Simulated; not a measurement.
# P4Eu4Pt4, LDA: a self-consistent calculation at fixed positions

Program: an electronic-structure code (development build), plane waves with its own PAW datasets. The cell is a slab in vacuum. It was generated, and needn't be a real material.

## Input

Lengths are in Å, energies in eV and positions fractional. Keys for the starting density, mixing and convergence are left out.

```yaml
crystal:
  lattice:
    - [7.519114, 0.0, 0.0]
    - [-0.140944, 7.935599, 0.0]
    - [0.0, 0.0, 15.44612]
  atoms:
    - { symbol: P, position: [0.403375, 0.2603, 0.053624] }
    - { symbol: P, position: [0.908287, 0.236207, 0.205805] }
    - { symbol: P, position: [0.112809, 0.800693, 0.086575] }
    - { symbol: P, position: [0.596748, 0.783236, 0.180237] }
    - { symbol: Eu, position: [0.79813, 0.003045, 0.061914] }
    - { symbol: Eu, position: [0.314158, 0.950265, 0.180679] }
    - { symbol: Eu, position: [0.727619, 0.466954, 0.083325] }
    - { symbol: Eu, position: [0.256785, 0.519455, 0.21285] }
    - { symbol: Pt, position: [0.44688, 0.718216, 0.06474] }
    - { symbol: Pt, position: [0.918854, 0.741248, 0.178586] }
    - { symbol: Pt, position: [0.072811, 0.252792, 0.069934] }
    - { symbol: Pt, position: [0.560881, 0.242748, 0.17767] }
kpoints:
  mp_grid: { grid: [3, 3, 1], shift: [0.5, 0.5, 0.0] }
magnetization:
  spin_polarized: false
scf:
  occupations: { method: gaussian, width: 0.0898 }
  lower_state_search: "off"
hamiltonian:
  pseudopotentials: { kind: paw }
  xc: lda
basis:
  ecutwfc: 420
```

## Result

- Free energy: -86120.9929 eV per cell, -7176.7494 eV per atom (its zero depends on the PAW datasets)
- Energy extrapolated to zero smearing: -86120.5151 eV per cell
- Valence electrons: 160
- k-points at the start of the run: 5
- Spin: not polarised

Electrons near each atom are the smooth valence density's integral over a sphere (radii in Å: P 1.39, Eu 1.40, Pt 1.40). The spheres may overlap, only waves up to 11 Å⁻¹ are summed, and the values aren't ionic charges.

| Atom | Electrons |
|---|---|
| P 1 | 4.54 |
| P 2 | 4.31 |
| P 3 | 5.16 |
| P 4 | 4.98 |
| Eu 5 | 14.79 |
| Eu 6 | 15.07 |
| Eu 7 | 14.87 |
| Eu 8 | 14.68 |
| Pt 9 | 17.13 |
| Pt 10 | 17.24 |
| Pt 11 | 16.93 |
| Pt 12 | 17.12 |

Long-wave Fourier components of the smooth valence density, as the integral over the cell of the density times exp(-iG·r), in electrons:

| h k l | d, Å | Re | Im |
|---|---|---|---|
| 0 0 1 | 15.446 | 100 | -105 |
| 0 1 0 | 7.936 | -1.62 | 2.42 |
| 0 0 2 | 7.723 | -4.60 | -106 |
| 1 0 0 | 7.518 | -6.03 | 1.52 |
| 0 1 1 | 7.059 | 5.78 | 2.18 |
| 0 1 -1 | 7.059 | -2.38 | -3.56 |
| 1 0 1 | 6.760 | -6.75 | 13.0 |
| 1 0 -1 | 6.760 | 1.31 | 2.90 |
| 0 1 2 | 5.535 | 6.40 | -6.98 |
| 0 1 -2 | 5.535 | 2.11 | -4.94 |
| 1 -1 0 | 5.507 | -1.81 | 4.40 |
| 1 1 0 | 5.410 | 8.57 | -0.01 |
| 1 0 2 | 5.387 | 9.19 | 18.4 |
| 1 0 -2 | 5.387 | -2.36 | 10.4 |

This state isn't known to be the ground state. Spin polarisation was switched off, and a magnetic state may lie much lower.
